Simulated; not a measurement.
# Y2Mn2O6, a composed functional: a self-consistent calculation at fixed positions

Program: an electronic-structure code (development build), plane waves with its own PAW datasets. The cell matches entry 2300162 of the Crystallography Open Database, at 1.023 times its volume per atom.

## Input

Lengths are in Å, energies in eV and positions fractional. Keys for the starting density, mixing and convergence are left out.

```yaml
crystal:
  lattice:
    - [1.828766, 3.167526, 0.0]
    - [-3.657541, 0.0, 0.0]
    - [0.0, 0.0, 11.439293]
  atoms:
    - { symbol: "Y", position: [0.0, 0.0, 0.0] }
    - { symbol: "Y", position: [0.0, 0.0, 0.5] }
    - { symbol: Mn, position: [0.66667, 0.33334, 0.25] }
    - { symbol: Mn, position: [0.33333, 0.66667, 0.75] }
    - { symbol: O, position: [0.0, 0.0, 0.25] }
    - { symbol: O, position: [0.0, 0.0, 0.75] }
    - { symbol: O, position: [0.66667, 0.33334, 0.08707] }
    - { symbol: O, position: [0.33333, 0.66667, 0.58707] }
    - { symbol: O, position: [0.66667, 0.33334, 0.41293] }
    - { symbol: O, position: [0.33334, 0.66667, 0.91293] }
kpoints:
  mp_grid: { grid: [6, 6, 2], shift: [0.0, 0.0, 0.5] }
magnetization:
  spin_polarized: false
scf:
  occupations: { method: fermi_dirac, width: 0.0842 }
  lower_state_search: "off"
hamiltonian:
  pseudopotentials: { kind: paw }
  xc: { exchange: pbe, correlation: lda }
basis:
  ecutwfc: 420
```

## Result

- Free energy: -19096.4661 eV per cell, -1909.6466 eV per atom (its zero depends on the PAW datasets)
- Energy extrapolated to zero smearing: -19096.2360 eV per cell
- Valence electrons: 88
- k-points at the start of the run: 7
- Spin: not polarised

Electrons near each atom are the smooth valence density's integral over a sphere (radii in Å: Y 1.40, Mn 1.40, O 0.95). The spheres may overlap, only waves up to 11 Å⁻¹ are summed, and the values aren't ionic charges.

| Atom | Electrons |
|---|---|
| Y 1 | 8.88 |
| Y 2 | 8.88 |
| Mn 3 | 14.94 |
| Mn 4 | 14.94 |
| O 5 | 5.59 |
| O 6 | 5.59 |
| O 7 | 5.78 |
| O 8 | 5.78 |
| O 9 | 5.78 |
| O 10 | 5.78 |

Long-wave Fourier components of the smooth valence density, as its integral over the cell times exp(-iG·r), in electrons:

| h k l | d, Å | Re | Im |
|---|---|---|---|
| 0 0 2 | 5.720 | -10.3 | 0.00 |
| 0 1 0 | 3.167 | 0.42 | 0.00 |
| 1 -1 0 | 3.167 | 0.42 | 0.00 |
| 1 0 0 | 3.167 | 0.42 | 0.00 |
| 0 1 1 | 3.053 | -26.4 | 0.00 |
| 0 1 -1 | 3.053 | 26.4 | 0.00 |
| 1 0 1 | 3.053 | 26.4 | 0.00 |
| 1 0 -1 | 3.053 | -26.4 | 0.00 |
| 1 -1 1 | 3.053 | -26.4 | 0.00 |
| 1 -1 -1 | 3.053 | 26.4 | 0.00 |
| 0 0 4 | 2.860 | 28.5 | 0.00 |
| 0 1 2 | 2.771 | 6.90 | 0.00 |
| 0 1 -2 | 2.771 | 6.90 | 0.00 |
| 1 -1 2 | 2.771 | 6.90 | 0.00 |

This state isn't known to be the ground state.
